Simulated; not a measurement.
# W2B4, PBE: a self-consistent calculation at fixed positions

Program: an electronic-structure code (development build), plane waves with its own PAW datasets. The cell is a known structure type with other elements put in, then strained and with its atoms displaced. It was generated, and needn't be a real material.

## Input

Lengths are in Å, energies in eV and positions fractional. Keys for the starting density, mixing and convergence are left out.

```yaml
crystal:
  lattice:
    - [2.913087, -0.001745, 0.001468]
    - [1.460333, -6.321591, 0.003563]
    - [-0.001423, 0.001262, -2.825863]
  atoms:
    - { symbol: W, position: [0.892966, 0.195179, 0.714948] }
    - { symbol: W, position: [0.054688, 0.814249, 0.212793] }
    - { symbol: B, position: [0.27701, 0.386368, 0.266865] }
    - { symbol: B, position: [0.710135, 0.608876, 0.795667] }
    - { symbol: B, position: [0.418217, 0.066525, 0.21471] }
    - { symbol: B, position: [0.567616, 0.940255, 0.709212] }
kpoints:
  mp_grid: { grid: [6, 3, 6], shift: [0.5, 0.5, 0.0] }
magnetization:
  spin_polarized: false
scf:
  occupations: { method: fermi_dirac, width: 0.0853 }
  lower_state_search: "off"
hamiltonian:
  pseudopotentials: { kind: paw }
  xc: pbe
basis:
  ecutwfc: 420
```

## Result

- Free energy: -21390.0294 eV per cell, -3565.0049 eV per atom (its zero depends on the PAW datasets)
- Energy extrapolated to zero smearing: -21390.0205 eV per cell
- Valence electrons: 40
- k-points at the start of the run: 54
- Spin: not polarised

Electrons near each atom are the smooth valence density's integral over a sphere (radii in Å: W 1.40, B 1.15). The spheres may overlap, only waves up to 11 Å⁻¹ are summed, and the values aren't ionic charges.

| Atom | Electrons |
|---|---|
| W 1 | 13.51 |
| W 2 | 13.53 |
| B 3 | 2.79 |
| B 4 | 2.73 |
| B 5 | 4.26 |
| B 6 | 4.32 |

Long-wave Fourier components of the smooth valence density, as its integral over the cell times exp(-iG·r), in electrons:

| h k l | d, Å | Re | Im |
|---|---|---|---|
| 0 1 0 | 6.321 | 9.52 | -0.41 |
| 0 2 0 | 3.160 | -8.70 | 0.63 |
| 1 1 0 | 2.839 | 6.80 | 1.36 |
| 1 0 0 | 2.838 | 9.15 | 1.90 |
| 0 0 1 | 2.826 | 0.27 | -0.03 |
| 0 1 -1 | 2.581 | -9.02 | 2.97 |
| 0 1 1 | 2.579 | 8.85 | 2.37 |
| 1 2 0 | 2.398 | -3.72 | -0.25 |
| 1 -1 0 | 2.395 | -1.28 | -0.31 |
| 0 2 -1 | 2.107 | -5.87 | 1.09 |
| 0 3 0 | 2.107 | -6.65 | 0.69 |
| 0 2 1 | 2.106 | 5.89 | 0.53 |
| 1 1 -1 | 2.004 | -5.49 | 0.21 |
| 1 0 -1 | 2.003 | 5.22 | -0.14 |

This state isn't known to be the ground state.
